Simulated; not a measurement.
# S6Ba2Ag2Er2, a composed functional: a self-consistent calculation at fixed positions

Program: an electronic-structure code (development build), plane waves with its own PAW datasets. The cell is a slab in vacuum. It was generated, and needn't be a real material.

## Input

Lengths are in Å, energies in eV and positions fractional. Keys for the starting density, mixing and convergence are left out.

```yaml
crystal:
  lattice:
    - [17.899016, 0.0, 0.0]
    - [1.354255, 8.524556, 0.0]
    - [0.0, 0.0, 18.65086251]
  atoms:
    - { symbol: S, position: [0.582494, 0.012435, 0.47607103] }
    - { symbol: S, position: [0.711627, 0.348334, 0.47071614] }
    - { symbol: S, position: [0.487997, 0.673898, 0.48715229] }
    - { symbol: S, position: [0.342545, 0.035327, 0.53499635] }
    - { symbol: S, position: [0.757204, 0.695033, 0.54067481] }
    - { symbol: S, position: [0.903064, 0.382955, 0.48202584] }
    - { symbol: Ba, position: [0.533419, 0.300301, 0.54272108] }
    - { symbol: Ba, position: [0.124123, 0.764113, 0.50652975] }
    - { symbol: Ag, position: [0.745571, 0.055288, 0.49911955] }
    - { symbol: Ag, position: [0.935632, 0.010556, 0.544257] }
    - { symbol: Er, position: [0.309026, 0.348491, 0.48120303] }
    - { symbol: Er, position: [0.886969, 0.657665, 0.455743] }
kpoints:
  mp_grid: { grid: [1, 2, 1], shift: [0.0, 0.5, 0.0] }
magnetization:
  spin_polarized: false
scf:
  occupations: { method: fermi_dirac }
  lower_state_search: "off"
hamiltonian:
  pseudopotentials: { kind: paw }
  xc: { exchange: { rpbe: 0.15, rpw86: 0.85 }, correlation: pbesol }
efield:
  axis: 3
  dipole_correction: true
  amplitude: -0.001
basis:
  ecutwfc: 420
```

## Result

- Free energy: -57115.2654 eV per cell, -4759.6055 eV per atom (its zero depends on the PAW datasets)
- Energy extrapolated to zero smearing: -57114.3939 eV per cell
- Valence electrons: 138
- k-points at the start of the run: 1
- Spin: not polarised

Electrons near each atom are the smooth valence density's integral over a sphere (radii in Å: S 1.32, Ba 1.40, Ag 1.40, Er 1.40). The spheres may overlap, only waves up to 11 Å⁻¹ are summed, and the values aren't ionic charges.

| Atom | Electrons |
|---|---|
| S 1 | 5.00 |
| S 2 | 4.92 |
| S 3 | 4.86 |
| S 4 | 4.99 |
| S 5 | 4.94 |
| S 6 | 5.16 |
| Ba 7 | 7.32 |
| Ba 8 | 7.21 |
| Ag 9 | 17.78 |
| Ag 10 | 17.81 |
| Er 11 | 19.86 |
| Er 12 | 20.00 |

Long-wave Fourier components of the smooth valence density, as the integral over the cell of the density times exp(-iG·r), in electrons:

| h k l | d, Å | Re | Im |
|---|---|---|---|
| 0 0 1 | 18.651 | -133 | -0.80 |
| 1 0 0 | 17.677 | 11.8 | 28.3 |
| 1 0 1 | 12.830 | -10.3 | -27.4 |
| 1 0 -1 | 12.830 | -11.9 | -26.6 |
| 0 0 2 | 9.325 | 119 | 1.92 |
| 2 0 0 | 8.839 | -12.2 | 39.1 |
| 0 1 0 | 8.525 | 9.32 | -6.33 |
| 1 0 2 | 8.248 | 7.59 | 23.8 |
| 1 0 -2 | 8.248 | 10.3 | 22.7 |
| 1 1 0 | 8.198 | -5.21 | 42.4 |
| 2 0 1 | 7.987 | 15.3 | -33.3 |
| 2 0 -1 | 7.987 | 9.88 | -41.6 |
| 0 1 1 | 7.753 | -6.58 | 16.3 |
| 0 1 -1 | 7.753 | -11.6 | -3.18 |

This state isn't known to be the ground state. Spin polarisation was switched off, and a magnetic state may lie much lower.
